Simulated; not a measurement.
# Cr2O4Fe2, r2SCAN: a self-consistent calculation at fixed positions

Program: an electronic-structure code (development build), plane waves with its own PAW datasets. The cell is a known structure type with other elements put in, at an estimated volume. It was generated, and needn't be a real material.

## Input

Lengths are in Å, energies in eV and positions fractional. Keys for the starting density, mixing and convergence are left out.

```yaml
crystal:
  lattice:
    - [1.43913122, 2.49264542, 0.0]
    - [-1.43913122, 2.49264542, 0.0]
    - [0.0, 0.0, 10.93653628]
  atoms:
    - { symbol: Cr, position: [0.3333, 0.3334, 0.25] }
    - { symbol: Cr, position: [0.6666, 0.6667, 0.75] }
    - { symbol: O, position: [0.3333, 0.3334, 0.0882] }
    - { symbol: O, position: [0.6666, 0.6667, 0.5882] }
    - { symbol: O, position: [0.3333, 0.3334, 0.4118] }
    - { symbol: O, position: [0.6667, 0.6667, 0.9118] }
    - { symbol: Fe, position: [0.0, 0.0, 0.0] }
    - { symbol: Fe, position: [0.0, 0.0, 0.5] }
kpoints:
  mp_grid: { grid: [7, 7, 2], shift: [0.0, 0.0, 0.5] }
magnetization:
  spin_polarized: false
scf:
  occupations: { method: fermi_dirac }
  lower_state_search: "off"
hamiltonian:
  pseudopotentials: { kind: paw }
  xc: r2scan
basis:
  ecutwfc: 500
```

## Result

- Free energy: -18007.2378 eV per cell, -2250.9047 eV per atom (its zero depends on the PAW datasets)
- Energy extrapolated to zero smearing: -18007.0605 eV per cell
- Valence electrons: 84
- k-points at the start of the run: 49
- Spin: not polarised

Electrons near each atom are the smooth valence density's integral over a sphere (radii in Å: Cr 1.40, O 0.95, Fe 1.40). The spheres may overlap, only waves up to 11 Å⁻¹ are summed, and the values aren't ionic charges.

| Atom | Electrons |
|---|---|
| Cr 1 | 14.25 |
| Cr 2 | 14.25 |
| O 3 | 5.88 |
| O 4 | 5.88 |
| O 5 | 5.88 |
| O 6 | 5.88 |
| Fe 7 | 16.96 |
| Fe 8 | 16.96 |

Long-wave Fourier components of the smooth valence density, as its integral over the cell times exp(-iG·r), in electrons:

| h k l | d, Å | Re | Im |
|---|---|---|---|
| 0 0 2 | 5.468 | 13.8 | 0.00 |
| 0 0 4 | 2.734 | 29.3 | 0.00 |
| 0 1 0 | 2.493 | 4.54 | 0.01 |
| 1 0 0 | 2.493 | 4.54 | 0.00 |
| 1 1 0 | 2.493 | 4.55 | 0.00 |
| 0 1 1 | 2.430 | -20.5 | 0.01 |
| 0 1 -1 | 2.430 | 20.5 | -0.01 |
| 1 0 1 | 2.430 | -20.5 | 0.00 |
| 1 0 -1 | 2.430 | 20.5 | 0.01 |
| 1 1 1 | 2.430 | 20.5 | 0.00 |
| 1 1 -1 | 2.430 | -20.5 | 0.00 |
| 0 1 2 | 2.268 | 23.2 | 0.00 |
| 0 1 -2 | 2.268 | 23.2 | 0.00 |
| 1 0 2 | 2.268 | 23.2 | 0.00 |

This state isn't known to be the ground state.
